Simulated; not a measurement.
# Cl2LiNb, HSE06: a self-consistent calculation at fixed positions

Program: an electronic-structure code (development build), plane waves with its own PAW datasets. The cell is a known structure type with other elements put in, at an estimated volume. It was generated, and needn't be a real material.

## Input

Lengths are in Å, energies in eV and positions fractional. Keys for the starting density, mixing and convergence are left out.

```yaml
crystal:
  lattice:
    - [3.589416, 0.0, 0.0]
    - [-1.794708, 3.10853, 0.0]
    - [0.0, 0.0, 6.517823]
  atoms:
    - { symbol: Cl, position: [0.3333, 0.6667, 0.235] }
    - { symbol: Cl, position: [0.6667, 0.3333, 0.765] }
    - { symbol: Li, position: [0.0, 0.0, 0.5] }
    - { symbol: Nb, position: [0.0, 0.0, 0.0], spin: 1.0 }
kpoints:
  mp_grid: { grid: [6, 6, 3], shift: [0, 0, 0] }
magnetization:
  spin_polarized: true
scf:
  occupations: { method: fermi_dirac }
hamiltonian:
  pseudopotentials: { kind: paw }
  xc: hse06
basis:
  ecutwfc: 420
```

## Result

- Free energy: -6921.5783 eV per cell, -1730.3946 eV per atom (its zero depends on the PAW datasets)
- Energy extrapolated to zero smearing: -6921.5555 eV per cell
- Valence electrons: 30
- k-points at the start of the run: 34
- Spin: collinear
- Total spin moment of the cell: about -0.3 μB

Electrons near each atom are the smooth valence density's integral over a sphere (radii in Å: Cl 1.28, Li 1.40, Nb 1.40). The spheres may overlap, only waves up to 11 Å⁻¹ are summed, and the values aren't ionic charges. The spin moments are the program's own, from other spheres that don't overlap.

| Atom | Electrons | Spin moment, μB |
|---|---|---|
| Cl 1 | 6.37 | -0.01 |
| Cl 2 | 6.37 | -0.01 |
| Li 3 | 2.49 | 0.00 |
| Nb 4 | 11.35 | -0.18 |

Long-wave Fourier components of the smooth valence density, as its integral over the cell times exp(-iG·r), in electrons:

| h k l | d, Å | Re | Im |
|---|---|---|---|
| 0 0 1 | 6.518 | 9.80 | 0.00 |
| 0 0 2 | 3.259 | 1.65 | 0.00 |
| 0 1 0 | 3.108 | 5.27 | 0.00 |
| 1 0 0 | 3.108 | 5.27 | 0.00 |
| 1 -1 0 | 3.108 | 5.26 | 0.00 |
| 0 1 1 | 2.806 | 9.66 | 0.00 |
| 0 1 -1 | 2.806 | -1.14 | 0.00 |
| 1 0 1 | 2.806 | -1.14 | 0.00 |
| 1 0 -1 | 2.806 | 9.66 | 0.00 |
| 1 -1 1 | 2.806 | 9.66 | 0.00 |
| 1 -1 -1 | 2.806 | -1.14 | 0.00 |
| 0 1 2 | 2.249 | 8.57 | 0.00 |
| 0 1 -2 | 2.249 | 7.57 | 0.00 |
| 1 0 2 | 2.249 | 7.57 | 0.00 |

This state isn't known to be the ground state.
